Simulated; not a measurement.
# Ga2Mn6N2, r2SCAN: a self-consistent calculation at fixed positions

Program: an electronic-structure code (development build), plane waves with its own PAW datasets. The cell is strained, with displaced atoms. It was generated, and needn't be a real material.

## Input

Lengths are in Å, energies in eV and positions fractional. Keys for the starting density, mixing and convergence are left out.

```yaml
crystal:
  lattice:
    - [7.634965, 0.025731, 0.020388]
    - [0.012866, 3.785698, -0.010645]
    - [0.010194, -0.010645, 3.793345]
  atoms:
    - { symbol: Ga, position: [0.999518, 0.000783, 0.054501] }
    - { symbol: Ga, position: [0.483485, 0.971621, 0.997003] }
    - { symbol: Mn, position: [0.013624, 0.510187, 0.497285] }
    - { symbol: Mn, position: [0.464839, 0.478277, 0.513082] }
    - { symbol: Mn, position: [0.241994, 0.001238, 0.455373] }
    - { symbol: Mn, position: [0.784886, 0.974389, 0.497093] }
    - { symbol: Mn, position: [0.255175, 0.498215, 0.035978] }
    - { symbol: Mn, position: [0.751038, 0.442607, 0.007037] }
    - { symbol: "N", position: [0.232143, 0.511884, 0.522103] }
    - { symbol: "N", position: [0.744691, 0.544487, 0.542853] }
kpoints:
  mp_grid: { grid: [3, 5, 5], shift: [0.0, 0.5, 0.5] }
magnetization:
  spin_polarized: false
scf:
  occupations: { method: fermi_dirac }
  lower_state_search: "off"
hamiltonian:
  pseudopotentials: { kind: paw }
  xc: r2scan
basis:
  ecutwfc: 500
```

## Result

- Free energy: -31771.6716 eV per cell, -3177.1672 eV per atom (its zero depends on the PAW datasets)
- Energy extrapolated to zero smearing: -31771.4330 eV per cell
- Valence electrons: 126
- k-points at the start of the run: 38
- Spin: not polarised

Electrons near each atom are the smooth valence density's integral over a sphere (radii in Å: Ga 1.40, Mn 1.40, N 1.02). The spheres may overlap, only waves up to 11 Å⁻¹ are summed, and the values aren't ionic charges.

| Atom | Electrons |
|---|---|
| Ga 1 | 12.52 |
| Ga 2 | 12.28 |
| Mn 3 | 15.78 |
| Mn 4 | 15.33 |
| Mn 5 | 15.49 |
| Mn 6 | 15.56 |
| Mn 7 | 15.53 |
| Mn 8 | 15.19 |
| N 9 | 5.61 |
| N 10 | 5.29 |

Long-wave Fourier components of the smooth valence density, as the integral over the cell of the density times exp(-iG·r), in electrons:

| h k l | d, Å | Re | Im |
|---|---|---|---|
| 1 0 0 | 7.635 | 4.14 | -5.80 |
| 2 0 0 | 3.817 | -11.1 | 8.96 |
| 0 0 1 | 3.793 | -11.1 | -7.66 |
| 0 1 0 | 3.786 | -10.1 | -0.24 |
| 1 0 1 | 3.404 | -9.62 | -2.03 |
| 1 1 0 | 3.401 | 4.08 | 3.71 |
| 1 0 -1 | 3.390 | 0.87 | 7.31 |
| 1 -1 0 | 3.382 | 1.75 | 2.06 |
| 2 0 1 | 2.698 | 2.54 | -0.17 |
| 2 1 0 | 2.697 | 4.61 | 4.53 |
| 0 1 -1 | 2.687 | 4.36 | 0.91 |
| 2 0 -1 | 2.683 | 3.07 | -4.34 |
| 2 -1 0 | 2.679 | 4.89 | 0.57 |
| 0 1 1 | 2.672 | 3.63 | -8.79 |

This state isn't known to be the ground state. Spin polarisation was switched off, and a magnetic state may lie much lower.
